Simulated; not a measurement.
# Pb4Rh8H4, PBE: a self-consistent calculation at fixed positions

Program: an electronic-structure code (development build), plane waves with its own PAW datasets. The cell is disordered. It was generated, and needn't be a real material.

## Input

Lengths are in Å, energies in eV and positions fractional. Keys for the starting density, mixing and convergence are left out.

```yaml
crystal:
  lattice:
    - [7.305398, -0.148297, -0.128436]
    - [1.682512, 5.969942, 0.575893]
    - [0.126194, -1.062516, 5.2392]
  atoms:
    - { symbol: Pb, position: [0.295058, 0.749203, 0.534325] }
    - { symbol: Pb, position: [0.005315, 0.634875, 0.751421] }
    - { symbol: Pb, position: [0.261813, 0.829403, 0.042836] }
    - { symbol: Pb, position: [0.602161, 0.714096, 0.246295] }
    - { symbol: Rh, position: [0.944354, 0.764757, 0.238779] }
    - { symbol: Rh, position: [0.007846, 0.10727, 0.493676] }
    - { symbol: Rh, position: [0.185065, 0.395497, 0.340434] }
    - { symbol: Rh, position: [0.44779, 0.401611, 0.978889] }
    - { symbol: Rh, position: [0.488662, 0.129572, 0.5053] }
    - { symbol: Rh, position: [0.692614, 0.953634, 0.880794] }
    - { symbol: Rh, position: [0.162819, 0.228409, 0.883618] }
    - { symbol: Rh, position: [0.784574, 0.283604, 0.15828] }
    - { symbol: H, position: [0.685212, 0.563758, 0.617993] }
    - { symbol: H, position: [0.47504, 0.888189, 0.713337] }
    - { symbol: H, position: [0.556591, 0.70658, 0.804469] }
    - { symbol: H, position: [0.067855, 0.946693, 0.795362] }
kpoints:
  mp_grid: { grid: [3, 3, 4], shift: [0.5, 0.0, 0.5] }
magnetization:
  spin_polarized: false
scf:
  occupations: { method: fermi_dirac }
  lower_state_search: "off"
hamiltonian:
  pseudopotentials: { kind: paw }
  xc: pbe
basis:
  ecutwfc: 420
```

## Result

- Free energy: -98896.8564 eV per cell, -6181.0535 eV per atom (its zero depends on the PAW datasets)
- Energy extrapolated to zero smearing: -98896.5874 eV per cell
- Valence electrons: 196
- k-points at the start of the run: 18
- Spin: not polarised

Electrons near each atom are the smooth valence density's integral over a sphere (radii in Å: Pb 1.40, Rh 1.40, H 0.66). The spheres may overlap, only waves up to 11 Å⁻¹ are summed, and the values aren't ionic charges.

| Atom | Electrons |
|---|---|
| Pb 1 | 12.55 |
| Pb 2 | 12.37 |
| Pb 3 | 12.53 |
| Pb 4 | 12.43 |
| Rh 5 | 16.43 |
| Rh 6 | 16.29 |
| Rh 7 | 16.34 |
| Rh 8 | 16.22 |
| Rh 9 | 16.06 |
| Rh 10 | 16.22 |
| Rh 11 | 16.33 |
| Rh 12 | 16.06 |
| H 13 | 0.53 |
| H 14 | 0.66 |
| H 15 | 0.59 |
| H 16 | 0.66 |

Long-wave Fourier components of the smooth valence density, as its integral over the cell times exp(-iG·r), in electrons:

| h k l | d, Å | Re | Im |
|---|---|---|---|
| 1 0 0 | 7.074 | 8.84 | -15.7 |
| 0 1 0 | 6.003 | 8.21 | -4.49 |
| 0 0 1 | 5.321 | 7.85 | -15.1 |
| 1 1 0 | 5.277 | -5.91 | 16.3 |
| 1 0 1 | 4.325 | 1.29 | 7.36 |
| 0 1 -1 | 4.194 | -13.8 | -12.8 |
| 1 0 -1 | 4.183 | -18.9 | 15.5 |
| 1 -1 0 | 4.098 | 5.33 | 10.9 |
| 1 1 -1 | 3.867 | 10.3 | 14.8 |
| 0 1 1 | 3.799 | -6.54 | 13.3 |
| 1 1 1 | 3.637 | 0.36 | -6.42 |
| 2 0 0 | 3.537 | 5.32 | -11.1 |
| 2 1 0 | 3.449 | -7.16 | -3.94 |
| 1 -1 1 | 3.394 | 8.47 | -2.41 |

This state isn't known to be the ground state.
